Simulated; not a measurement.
# Ba2CoO6W, PBE: a self-consistent calculation at fixed positions

Program: an electronic-structure code (development build), plane waves with its own PAW datasets. The cell matches entry 4031514 of the Crystallography Open Database, at 1.043 times its volume per atom.

## Input

Lengths are in Å, energies in eV and positions fractional. Keys for the starting density, mixing and convergence are left out.

```yaml
crystal:
  lattice:
    - [0.0, 4.11167, 4.11167]
    - [4.11167, 0.0, 4.11167]
    - [4.11167, 4.11167, 0.0]
  atoms:
    - { symbol: Ba, position: [0.25, 0.25, 0.25] }
    - { symbol: Ba, position: [0.75, 0.75, 0.75] }
    - { symbol: Co, position: [0.0, 0.0, 0.0] }
    - { symbol: O, position: [0.7375, 0.2625, 0.2625] }
    - { symbol: O, position: [0.2625, 0.7375, 0.2625] }
    - { symbol: O, position: [0.2625, 0.7375, 0.7375] }
    - { symbol: O, position: [0.7375, 0.2625, 0.7375] }
    - { symbol: O, position: [0.2625, 0.2625, 0.7375] }
    - { symbol: O, position: [0.7375, 0.7375, 0.2625] }
    - { symbol: W, position: [0.5, 0.5, 0.5] }
kpoints:
  mp_grid: { grid: [4, 4, 4], shift: [0.0, 0.0, 0.0] }
magnetization:
  spin_polarized: false
scf:
  occupations: { method: fermi_dirac, width: 0.0152 }
  lower_state_search: "off"
hamiltonian:
  pseudopotentials: { kind: paw }
  xc: pbe
total_charge: 2
basis:
  ecutwfc: 420
```

## Result

- Free energy: -30842.1425 eV per cell, -3084.2143 eV per atom (its zero depends on the PAW datasets)
- Energy extrapolated to zero smearing: -30842.1345 eV per cell
- Valence electrons: 85
- k-points at the start of the run: 8
- Spin: not polarised

Electrons near each atom are the smooth valence density's integral over a sphere (radii in Å: Ba 1.40, Co 1.39, O 0.95, W 1.40). The spheres may overlap, only waves up to 11 Å⁻¹ are summed, and the values aren't ionic charges.

| Atom | Electrons |
|---|---|
| Ba 1 | 7.29 |
| Ba 2 | 7.29 |
| Co 3 | 16.04 |
| O 4 | 5.58 |
| O 5 | 5.58 |
| O 6 | 5.58 |
| O 7 | 5.58 |
| O 8 | 5.58 |
| O 9 | 5.58 |
| W 10 | 13.02 |

Long-wave Fourier components of the smooth valence density, as its integral over the cell times exp(-iG·r), in electrons:

| h k l | d, Å | Re | Im |
|---|---|---|---|
| 0 0 1 | 4.748 | 1.85 | 0.00 |
| 0 1 0 | 4.748 | 1.85 | 0.00 |
| 1 0 0 | 4.748 | 1.85 | 0.00 |
| 1 1 1 | 4.748 | 1.85 | 0.00 |
| 0 1 1 | 4.112 | 22.9 | 0.00 |
| 1 0 1 | 4.112 | 22.9 | 0.00 |
| 1 1 0 | 4.112 | 22.9 | 0.00 |
| 0 1 -1 | 2.907 | 16.9 | 0.00 |
| 1 0 -1 | 2.907 | 16.9 | 0.00 |
| 1 1 2 | 2.907 | 16.9 | 0.00 |
| 1 2 1 | 2.907 | 16.9 | 0.00 |
| 1 -1 0 | 2.907 | 16.9 | 0.00 |
| 2 1 1 | 2.907 | 16.9 | 0.00 |
| 0 1 2 | 2.479 | 6.15 | 0.00 |

This state isn't known to be the ground state.
